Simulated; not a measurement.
# Zn2O5Sr3Br2, r2SCAN: a self-consistent calculation at fixed positions

Program: an electronic-structure code (development build), plane waves with its own PAW datasets. The cell is a known structure type with other elements put in, at an estimated volume. It was generated, and needn't be a real material.

## Input

Lengths are in Å, energies in eV and positions fractional. Keys for the starting density, mixing and convergence are left out.

```yaml
crystal:
  lattice:
    - [0.0, 3.948077, 0.0]
    - [3.948077, 0.0, 0.0]
    - [1.974038, 1.974038, -12.686211]
  atoms:
    - { symbol: Zn, position: [0.42647, 0.42647, 0.14706] }
    - { symbol: Zn, position: [0.57353, 0.57353, 0.85294] }
    - { symbol: O, position: [0.08382, 0.58382, 0.83236] }
    - { symbol: O, position: [0.58382, 0.08382, 0.83236] }
    - { symbol: O, position: [0.91618, 0.41618, 0.16764] }
    - { symbol: O, position: [0.41618, 0.91618, 0.16764] }
    - { symbol: Sr, position: [0.14647, 0.14647, 0.70706] }
    - { symbol: Sr, position: [0.85353, 0.85353, 0.29294] }
    - { symbol: Br, position: [0.29987, 0.29987, 0.40026] }
    - { symbol: Br, position: [0.70013, 0.70013, 0.59974] }
    - { symbol: Sr, position: [0.0, 0.0, 0.0] }
    - { symbol: O, position: [0.5, 0.5, 0.0] }
kpoints:
  mp_grid: { grid: [5, 5, 2], shift: [0.5, 0.5, 0.0] }
magnetization:
  spin_polarized: false
scf:
  occupations: { method: fermi_dirac }
  lower_state_search: "off"
hamiltonian:
  pseudopotentials: { kind: paw }
  xc: r2scan
basis:
  ecutwfc: 500
```

## Result

- Free energy: -25757.4969 eV per cell, -2146.4581 eV per atom (its zero depends on the PAW datasets)
- Energy extrapolated to zero smearing: -25757.4128 eV per cell
- Valence electrons: 98
- k-points at the start of the run: 18
- Spin: not polarised

Electrons near each atom are the smooth valence density's integral over a sphere (radii in Å: Zn 1.40, O 0.95, Sr 1.40, Br 1.40). The spheres may overlap, only waves up to 11 Å⁻¹ are summed, and the values aren't ionic charges.

| Atom | Electrons |
|---|---|
| Zn 1 | 12.11 |
| Zn 2 | 12.11 |
| O 3 | 5.66 |
| O 4 | 5.66 |
| O 5 | 5.66 |
| O 6 | 5.66 |
| Sr 7 | 8.10 |
| Sr 8 | 8.10 |
| Br 9 | 6.17 |
| Br 10 | 6.17 |
| Sr 11 | 7.98 |
| O 12 | 5.73 |

Long-wave Fourier components of the smooth valence density, as its integral over the cell times exp(-iG·r), in electrons:

| h k l | d, Å | Re | Im |
|---|---|---|---|
| 0 0 1 | 12.686 | 25.3 | 0.00 |
| 0 0 2 | 6.343 | -14.0 | 0.00 |
| 0 0 3 | 4.229 | -15.5 | 0.00 |
| 0 1 1 | 3.901 | -11.3 | 0.00 |
| 1 0 1 | 3.901 | -11.3 | 0.00 |
| 0 1 0 | 3.901 | -11.3 | 0.00 |
| 1 0 0 | 3.901 | -11.3 | 0.00 |
| 0 1 2 | 3.578 | -6.96 | 0.00 |
| 0 1 -1 | 3.578 | -6.96 | 0.00 |
| 1 0 2 | 3.578 | -6.96 | 0.00 |
| 1 0 -1 | 3.578 | -6.96 | 0.00 |
| 0 0 4 | 3.172 | -14.3 | 0.00 |
| 0 1 3 | 3.116 | 4.19 | 0.00 |
| 0 1 -2 | 3.116 | 4.19 | 0.00 |

This state isn't known to be the ground state.
